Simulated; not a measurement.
# F6CrCs2, r2SCAN: a self-consistent calculation at fixed positions

Program: an electronic-structure code (development build), plane waves with its own PAW datasets. The cell matches entry 1541456 of the Crystallography Open Database, at 1.021 times its volume per atom.

## Input

Lengths are in Å, energies in eV and positions fractional. Keys for the starting density, mixing and convergence are left out.

```yaml
crystal:
  lattice:
    - [0.0, 4.542682, 4.542682]
    - [4.542682, 0.0, 4.542682]
    - [4.542682, 4.542682, 0.0]
  atoms:
    - { symbol: F, position: [0.808, 0.192, 0.192] }
    - { symbol: F, position: [0.192, 0.808, 0.192] }
    - { symbol: F, position: [0.192, 0.808, 0.808] }
    - { symbol: F, position: [0.808, 0.192, 0.808] }
    - { symbol: F, position: [0.192, 0.192, 0.808] }
    - { symbol: F, position: [0.808, 0.808, 0.192] }
    - { symbol: Cr, position: [0.0, 0.0, 0.0] }
    - { symbol: Cs, position: [0.25, 0.25, 0.25] }
    - { symbol: Cs, position: [0.75, 0.75, 0.75] }
kpoints:
  mp_grid: { grid: [4, 4, 4], shift: [0.0, 0.0, 0.0] }
magnetization:
  spin_polarized: false
scf:
  occupations: { method: gaussian, width: 0.0449 }
  lower_state_search: "off"
hamiltonian:
  pseudopotentials: { kind: paw }
  xc: r2scan
basis:
  ecutwfc: 500
```

## Result

- Free energy: -19620.7366 eV per cell, -2180.0818 eV per atom (its zero depends on the PAW datasets)
- Energy extrapolated to zero smearing: -19620.7092 eV per cell
- Valence electrons: 74
- k-points at the start of the run: 8
- Spin: not polarised

Electrons near each atom are the smooth valence density's integral over a sphere (radii in Å: F 0.96, Cr 1.40, Cs 1.40). The spheres may overlap, only waves up to 11 Å⁻¹ are summed, and the values aren't ionic charges.

| Atom | Electrons |
|---|---|
| F 1 | 6.79 |
| F 2 | 6.79 |
| F 3 | 6.79 |
| F 4 | 6.79 |
| F 5 | 6.79 |
| F 6 | 6.79 |
| Cr 7 | 16.80 |
| Cs 8 | 6.68 |
| Cs 9 | 6.68 |

Long-wave Fourier components of the smooth valence density, as its integral over the cell times exp(-iG·r), in electrons:

| h k l | d, Å | Re | Im |
|---|---|---|---|
| 0 0 1 | 5.245 | 25.7 | 0.00 |
| 0 1 0 | 5.245 | 25.7 | 0.00 |
| 1 0 0 | 5.245 | 25.7 | 0.00 |
| 1 1 1 | 5.245 | 25.7 | 0.00 |
| 0 1 1 | 4.543 | 16.5 | 0.00 |
| 1 0 1 | 4.543 | 16.5 | 0.00 |
| 1 1 0 | 4.543 | 16.5 | 0.00 |
| 0 1 -1 | 3.212 | 10.7 | 0.00 |
| 1 0 -1 | 3.212 | 10.7 | 0.00 |
| 1 1 2 | 3.212 | 10.7 | 0.00 |
| 1 2 1 | 3.212 | 10.7 | 0.00 |
| 1 -1 0 | 3.212 | 10.7 | 0.00 |
| 2 1 1 | 3.212 | 10.7 | 0.00 |
| 1 1 -1 | 2.739 | 6.74 | 0.00 |

This state isn't known to be the ground state.
